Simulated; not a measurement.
# Bi4Ce2Au2, PBE: a self-consistent calculation at fixed positions

Program: an electronic-structure code (development build), plane waves with its own PAW datasets. The cell is a crystal's, with a point defect. It was generated, and needn't be a real material.

## Input

Lengths are in Å, energies in eV and positions fractional. Keys for the starting density, mixing and convergence are left out.

```yaml
crystal:
  lattice:
    - [4.565494, -0.042496, 0.202742]
    - [-0.042496, 4.533723, 0.035855]
    - [0.435332, 0.076989, 9.800314]
  atoms:
    - { symbol: Bi, position: [0.235691, 0.247147, 0.792506] }
    - { symbol: Bi, position: [0.748036, 0.761738, 0.161416] }
    - { symbol: Ce, position: [0.735261, 0.745868, 0.779517], spin: 1.0 }
    - { symbol: Bi, position: [0.226477, 0.25423, 0.249303] }
    - { symbol: Bi, position: [0.727767, 0.266243, 0.486233] }
    - { symbol: Ce, position: [0.263441, 0.762379, 0.490215], spin: -1.0 }
    - { symbol: Au, position: [0.763827, 0.245034, 0.990586] }
    - { symbol: Au, position: [0.252547, 0.71854, 0.997218] }
kpoints:
  mp_grid: { grid: [4, 4, 2], shift: [0.5, 0.0, 0.5] }
magnetization:
  spin_polarized: true
scf:
  occupations: { method: fermi_dirac }
hamiltonian:
  pseudopotentials: { kind: paw }
  xc: pbe
basis:
  ecutwfc: 420
```

## Result

- Free energy: -89037.8858 eV per cell, -11129.7357 eV per atom (its zero depends on the PAW datasets)
- Energy extrapolated to zero smearing: -89037.6734 eV per cell
- Valence electrons: 122
- k-points at the start of the run: 16
- Spin: collinear
- Total spin moment of the cell: about -1.9 μB

Electrons near each atom are the smooth valence density's integral over a sphere (radii in Å: Bi 1.40, Ce 1.40, Au 1.40). The spheres may overlap, only waves up to 11 Å⁻¹ are summed, and the values aren't ionic charges. The spin moments are the program's own, from other spheres that don't overlap.

| Atom | Electrons | Spin moment, μB |
|---|---|---|
| Bi 1 | 12.99 | 0.01 |
| Bi 2 | 12.94 | -0.01 |
| Ce 3 | 9.44 | -0.74 |
| Bi 4 | 12.87 | -0.02 |
| Bi 5 | 13.01 | 0.01 |
| Ce 6 | 9.41 | -0.83 |
| Au 7 | 17.97 | -0.01 |
| Au 8 | 17.96 | 0.00 |

Long-wave Fourier components of the smooth valence density, as the integral over the cell of the density times exp(-iG·r), in electrons:

| h k l | d, Å | Re | Im |
|---|---|---|---|
| 0 0 1 | 9.770 | 24.5 | -2.17 |
| 0 0 2 | 4.885 | 16.7 | 3.82 |
| 1 0 0 | 4.551 | 0.62 | -0.01 |
| 0 1 0 | 4.533 | -2.52 | -7.19 |
| 1 0 1 | 4.274 | 4.72 | -0.33 |
| 0 1 1 | 4.139 | 0.28 | 6.81 |
| 0 1 -1 | 4.085 | -3.20 | 7.45 |
| 1 0 -1 | 3.992 | 1.43 | 1.29 |
| 1 0 2 | 3.488 | 6.35 | 10.8 |
| 0 1 2 | 3.351 | 9.57 | 3.28 |
| 0 1 -2 | 3.295 | -14.6 | 4.58 |
| 0 0 3 | 3.257 | -6.23 | -2.96 |
| 1 -1 0 | 3.244 | -7.53 | 5.32 |
| 1 0 -2 | 3.192 | -10.2 | 10.2 |

This state isn't known to be the ground state. An open f shell has many self-consistent states, and a run often ends in a higher one.
